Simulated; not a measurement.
# SSi2, r2SCAN: a self-consistent calculation at fixed positions

Program: an electronic-structure code (development build), plane waves with its own PAW datasets. The cell is a known structure type with other elements put in, at an estimated volume. It was generated, and needn't be a real material.

## Input

Lengths are in Å, energies in eV and positions fractional. Keys for the starting density, mixing and convergence are left out.

```yaml
crystal:
  lattice:
    - [0.0, 3.004698, 3.004698]
    - [3.004698, 0.0, 3.004698]
    - [3.004698, 3.004698, 0.0]
  atoms:
    - { symbol: S, position: [0.0, 0.0, 0.0] }
    - { symbol: Si, position: [0.25, 0.25, 0.25] }
    - { symbol: Si, position: [0.75, 0.75, 0.75] }
kpoints:
  mp_grid: { grid: [5, 5, 5], shift: [0.0, 0.0, 0.0] }
magnetization:
  spin_polarized: false
scf:
  occupations: { method: fermi_dirac }
  lower_state_search: "off"
hamiltonian:
  pseudopotentials: { kind: paw }
  xc: r2scan
basis:
  ecutwfc: 500
```

## Result

- Free energy: -2180.8285 eV per cell, -726.9428 eV per atom (its zero depends on the PAW datasets)
- Energy extrapolated to zero smearing: -2180.7977 eV per cell
- Valence electrons: 14
- k-points at the start of the run: 10
- Spin: not polarised

Electrons near each atom are the smooth valence density's integral over a sphere (radii in Å: S 1.32, Si 1.40). The spheres may overlap, only waves up to 11 Å⁻¹ are summed, and the values aren't ionic charges.

| Atom | Electrons |
|---|---|
| S 1 | 5.35 |
| Si 2 | 3.03 |
| Si 3 | 3.03 |

Long-wave Fourier components of the smooth valence density, as its integral over the cell times exp(-iG·r), in electrons:

| h k l | d, Å | Re | Im |
|---|---|---|---|
| 0 0 1 | 3.470 | 3.14 | 0.00 |
| 0 1 0 | 3.470 | 3.14 | 0.00 |
| 1 0 0 | 3.470 | 3.14 | 0.00 |
| 1 1 1 | 3.470 | 3.14 | 0.00 |
| 0 1 1 | 3.005 | 0.57 | 0.00 |
| 1 0 1 | 3.005 | 0.57 | 0.00 |
| 1 1 0 | 3.005 | 0.57 | 0.00 |
| 1 2 1 | 2.125 | 1.23 | 0.00 |
| 2 1 1 | 2.125 | 1.23 | 0.00 |
| 0 1 -1 | 2.125 | 1.23 | 0.00 |
| 1 0 -1 | 2.125 | 1.23 | 0.00 |
| 1 1 2 | 2.125 | 1.23 | 0.00 |
| 1 -1 0 | 2.125 | 1.23 | 0.00 |
| 0 1 2 | 1.812 | 0.37 | 0.00 |

This state isn't known to be the ground state.
